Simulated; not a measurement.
# Ni4Ta2, PBE: a self-consistent calculation at fixed positions

Program: an electronic-structure code (development build), plane waves with its own PAW datasets. The cell is a known structure type with other elements put in, at an estimated volume. It was generated, and needn't be a real material.

## Input

Lengths are in Å, energies in eV and positions fractional. Keys for the starting density, mixing and convergence are left out.

```yaml
crystal:
  lattice:
    - [0.0, 3.219598, 3.219598]
    - [3.219598, 0.0, 3.219598]
    - [3.219598, 3.219598, 0.0]
  atoms:
    - { symbol: Ni, position: [0.625, 0.625, 0.625] }
    - { symbol: Ni, position: [0.125, 0.625, 0.625] }
    - { symbol: Ni, position: [0.625, 0.625, 0.125] }
    - { symbol: Ni, position: [0.625, 0.125, 0.625] }
    - { symbol: Ta, position: [0.0, 0.0, 0.0] }
    - { symbol: Ta, position: [0.25, 0.25, 0.25] }
kpoints:
  mp_grid: { grid: [5, 5, 5], shift: [0.0, 0.0, 0.0] }
magnetization:
  spin_polarized: false
scf:
  occupations: { method: fermi_dirac, width: 0.011 }
  lower_state_search: "off"
hamiltonian:
  pseudopotentials: { kind: paw }
  xc: pbe
basis:
  ecutwfc: 420
```

## Result

- Free energy: -43223.4214 eV per cell, -7203.9036 eV per atom (its zero depends on the PAW datasets)
- Energy extrapolated to zero smearing: -43223.4192 eV per cell
- Valence electrons: 98
- k-points at the start of the run: 10
- Spin: not polarised

Electrons near each atom are the smooth valence density's integral over a sphere (radii in Å: Ni 1.38, Ta 1.40). The spheres may overlap, only waves up to 11 Å⁻¹ are summed, and the values aren't ionic charges.

| Atom | Electrons |
|---|---|
| Ni 1 | 18.61 |
| Ni 2 | 18.61 |
| Ni 3 | 18.61 |
| Ni 4 | 18.61 |
| Ta 5 | 11.71 |
| Ta 6 | 11.71 |

Long-wave Fourier components of the smooth valence density, as the integral over the cell of the density times exp(-iG·r), in electrons:

| h k l | d, Å | Re | Im |
|---|---|---|---|
| 0 0 1 | 3.718 | -12.9 | 12.9 |
| 0 1 0 | 3.718 | -12.9 | 12.9 |
| 1 0 0 | 3.718 | -12.9 | 12.9 |
| 1 1 1 | 3.718 | -12.9 | -12.9 |
| 1 2 1 | 2.277 | 8.75 | 0.00 |
| 2 1 1 | 2.277 | 8.75 | 0.00 |
| 0 1 -1 | 2.277 | 8.75 | 0.00 |
| 1 0 -1 | 2.277 | 8.75 | 0.00 |
| 1 1 2 | 2.277 | 8.75 | 0.00 |
| 1 -1 0 | 2.277 | 8.75 | 0.00 |
| 0 1 2 | 1.942 | 17.6 | 17.6 |
| 0 2 1 | 1.942 | 17.6 | 17.6 |
| 1 0 2 | 1.942 | 17.6 | 17.6 |
| 1 1 -1 | 1.942 | 17.6 | -17.6 |

This state isn't known to be the ground state. Spin polarisation was switched off, and a magnetic state may lie much lower.
